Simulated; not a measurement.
# TlGe, PBE: a self-consistent calculation at fixed positions

Program: an electronic-structure code (development build), plane waves with its own PAW datasets. The cell is a known structure type with other elements put in, then strained and with its atoms displaced. It was generated, and needn't be a real material.

## Input

Lengths are in Å, energies in eV and positions fractional. Keys for the starting density, mixing and convergence are left out.

```yaml
crystal:
  lattice:
    - [3.538184, 0.040987, 0.023772]
    - [0.040987, 3.425333, -0.034568]
    - [0.023772, -0.034568, 3.530151]
  atoms:
    - { symbol: Tl, position: [0.498166, 0.525589, 0.498753] }
    - { symbol: Ge, position: [0.004627, 0.000265, 0.017477] }
kpoints:
  mp_grid: { grid: [5, 5, 5], shift: [0.0, 0.5, 0.5] }
magnetization:
  spin_polarized: false
scf:
  occupations: { method: fermi_dirac }
  lower_state_search: "off"
hamiltonian:
  pseudopotentials: { kind: paw }
  xc: pbe
basis:
  ecutwfc: 420
```

## Result

- Free energy: -15738.2242 eV per cell, -7869.1121 eV per atom (its zero depends on the PAW datasets)
- Energy extrapolated to zero smearing: -15738.2065 eV per cell
- Valence electrons: 27
- k-points at the start of the run: 63
- Spin: not polarised

Electrons near each atom are the smooth valence density's integral over a sphere (radii in Å: Tl 1.40, Ge 1.40). The spheres may overlap, only waves up to 11 Å⁻¹ are summed, and the values aren't ionic charges.

| Atom | Electrons |
|---|---|
| Tl 1 | 11.37 |
| Ge 2 | 12.71 |

Long-wave Fourier components of the smooth valence density, as its integral over the cell times exp(-iG·r), in electrons:

| h k l | d, Å | Re | Im |
|---|---|---|---|
| 1 0 0 | 3.537 | 2.38 | -0.40 |
| 0 0 1 | 3.529 | 2.36 | -1.21 |
| 0 1 0 | 3.424 | 2.58 | 1.24 |
| 1 0 1 | 2.516 | 14.1 | -1.08 |
| 1 1 0 | 2.490 | 14.0 | -1.08 |
| 0 1 -1 | 2.483 | 13.9 | 0.01 |
| 1 0 -1 | 2.481 | 13.9 | 0.71 |
| 0 1 1 | 2.433 | 13.6 | -1.74 |
| 1 -1 0 | 2.432 | 13.6 | 0.68 |
| 1 1 -1 | 2.039 | 3.47 | 1.20 |
| 1 1 1 | 2.030 | 3.42 | -0.48 |
| 1 -1 1 | 2.025 | 3.45 | -1.70 |
| 1 -1 -1 | 1.980 | 3.52 | -0.01 |
| 2 0 0 | 1.769 | 9.48 | -0.31 |

This state isn't known to be the ground state.
